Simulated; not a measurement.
# As4Tb2, a composed functional: a self-consistent calculation at fixed positions

Program: an electronic-structure code (development build), plane waves with its own PAW datasets. The cell is disordered. It was generated, and needn't be a real material.

## Input

Lengths are in Å, energies in eV and positions fractional. Keys for the starting density, mixing and convergence are left out.

```yaml
crystal:
  lattice:
    - [4.43731, -0.424457, 0.128302]
    - [-0.175746, 5.735909, -0.227638]
    - [-0.416371, -0.108289, 5.993494]
  atoms:
    - { symbol: As, position: [0.139765, 0.573764, 0.637274] }
    - { symbol: As, position: [0.720241, 0.389591, 0.353649] }
    - { symbol: Tb, position: [0.484388, 0.234869, 0.879019] }
    - { symbol: Tb, position: [0.140474, 0.003522, 0.354222] }
    - { symbol: As, position: [0.583088, 0.738634, 0.09133] }
    - { symbol: As, position: [0.677832, 0.788775, 0.671951] }
kpoints:
  mp_grid: { grid: [4, 3, 3], shift: [0.0, 0.5, 0.0] }
magnetization:
  spin_polarized: false
scf:
  occupations: { method: fermi_dirac }
  lower_state_search: "off"
hamiltonian:
  pseudopotentials: { kind: paw }
  xc:
    exchange: { pbe: { weight: 1.0, kappa: 0.635, mu: 0.2121 } }
    correlation: pbesol
basis:
  ecutwfc: 420
```

## Result

- Free energy: -39300.5980 eV per cell, -6550.0997 eV per atom (its zero depends on the PAW datasets)
- Energy extrapolated to zero smearing: -39299.7676 eV per cell
- Valence electrons: 98
- k-points at the start of the run: 19
- Spin: not polarised

Electrons near each atom are the smooth valence density's integral over a sphere (radii in Å: As 1.40, Tb 1.40). The spheres may overlap, only waves up to 11 Å⁻¹ are summed, and the values aren't ionic charges.

| Atom | Electrons |
|---|---|
| As 1 | 14.07 |
| As 2 | 14.00 |
| Tb 3 | 16.85 |
| Tb 4 | 16.87 |
| As 5 | 14.00 |
| As 6 | 14.10 |

Long-wave Fourier components of the smooth valence density, as its integral over the cell times exp(-iG·r), in electrons:

| h k l | d, Å | Re | Im |
|---|---|---|---|
| 0 0 1 | 5.993 | -9.95 | 2.24 |
| 0 1 0 | 5.686 | -2.16 | 7.13 |
| 1 0 0 | 4.419 | -15.7 | 7.03 |
| 0 1 -1 | 4.256 | 7.11 | 3.95 |
| 0 1 1 | 4.005 | -1.67 | -12.2 |
| 1 -1 0 | 3.730 | 7.83 | -12.2 |
| 1 0 -1 | 3.637 | -26.2 | 11.9 |
| 1 0 1 | 3.481 | -21.1 | -3.39 |
| 1 1 0 | 3.289 | -3.89 | -5.52 |
| 1 -1 1 | 3.168 | -5.00 | -1.80 |
| 1 -1 -1 | 3.165 | 16.1 | 9.19 |
| 0 0 2 | 2.997 | -8.07 | 5.08 |
| 1 1 -1 | 2.972 | 22.3 | 26.1 |
| 0 2 0 | 2.843 | -10.3 | 2.46 |

This state isn't known to be the ground state.
